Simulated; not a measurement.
# SnTl2Cl6, PBE: a self-consistent calculation at fixed positions

Program: an electronic-structure code (development build), plane waves with its own PAW datasets. The cell is strained, with displaced atoms. It was generated, and needn't be a real material.

## Input

Lengths are in Å, energies in eV and positions fractional. Keys for the starting density, mixing and convergence are left out.

```yaml
crystal:
  lattice:
    - [0.023808, 5.035644, 4.890574]
    - [4.881033, -0.037209, 4.951591]
    - [4.808283, 5.023911, 0.035541]
  atoms:
    - { symbol: Sn, position: [0.965718, 0.010465, 0.999053] }
    - { symbol: Tl, position: [0.234304, 0.216487, 0.297623] }
    - { symbol: Tl, position: [0.753268, 0.727955, 0.744963] }
    - { symbol: Cl, position: [0.790748, 0.230874, 0.244196] }
    - { symbol: Cl, position: [0.248593, 0.713653, 0.251781] }
    - { symbol: Cl, position: [0.223958, 0.774961, 0.758284] }
    - { symbol: Cl, position: [0.738854, 0.267955, 0.76615] }
    - { symbol: Cl, position: [0.264186, 0.197203, 0.762893] }
    - { symbol: Cl, position: [0.767439, 0.763173, 0.230977] }
kpoints:
  mp_grid: { grid: [3, 3, 3], shift: [0.0, 0.0, 0.0] }
magnetization:
  spin_polarized: false
scf:
  occupations: { method: cold, width: 0.2235 }
  lower_state_search: "off"
hamiltonian:
  pseudopotentials: { kind: paw }
  xc: pbe
basis:
  ecutwfc: 420
```

## Result

- Free energy: -35397.5097 eV per cell, -3933.0566 eV per atom (its zero depends on the PAW datasets)
- Energy extrapolated to zero smearing: -35397.5097 eV per cell
- Valence electrons: 82
- k-points at the start of the run: 14
- Spin: not polarised

Electrons near each atom are the smooth valence density's integral over a sphere (radii in Å: Sn 1.40, Tl 1.40, Cl 1.28). The spheres may overlap, only waves up to 11 Å⁻¹ are summed, and the values aren't ionic charges.

| Atom | Electrons |
|---|---|
| Sn 1 | 12.67 |
| Tl 2 | 11.10 |
| Tl 3 | 11.09 |
| Cl 4 | 6.28 |
| Cl 5 | 6.19 |
| Cl 6 | 6.29 |
| Cl 7 | 6.27 |
| Cl 8 | 6.25 |
| Cl 9 | 6.34 |

Long-wave Fourier components of the smooth valence density, as its integral over the cell times exp(-iG·r), in electrons:

| h k l | d, Å | Re | Im |
|---|---|---|---|
| 0 1 0 | 5.754 | 14.3 | -0.39 |
| 1 1 1 | 5.698 | 16.0 | 1.91 |
| 1 0 0 | 5.658 | 14.6 | 2.13 |
| 0 0 1 | 5.640 | 10.3 | 0.48 |
| 1 0 1 | 5.048 | 1.62 | 3.05 |
| 1 1 0 | 4.902 | 2.49 | -2.42 |
| 0 1 1 | 4.832 | 1.93 | 0.41 |
| 0 1 -1 | 3.526 | 15.9 | 2.17 |
| 2 1 1 | 3.508 | 15.6 | 4.03 |
| 1 -1 0 | 3.508 | 16.2 | -1.07 |
| 1 2 1 | 3.476 | 15.9 | 5.01 |
| 1 1 2 | 3.474 | 16.0 | 1.97 |
| 1 0 -1 | 3.408 | 15.7 | 6.51 |
| 1 -1 1 | 3.042 | 11.3 | 2.24 |

This state isn't known to be the ground state.
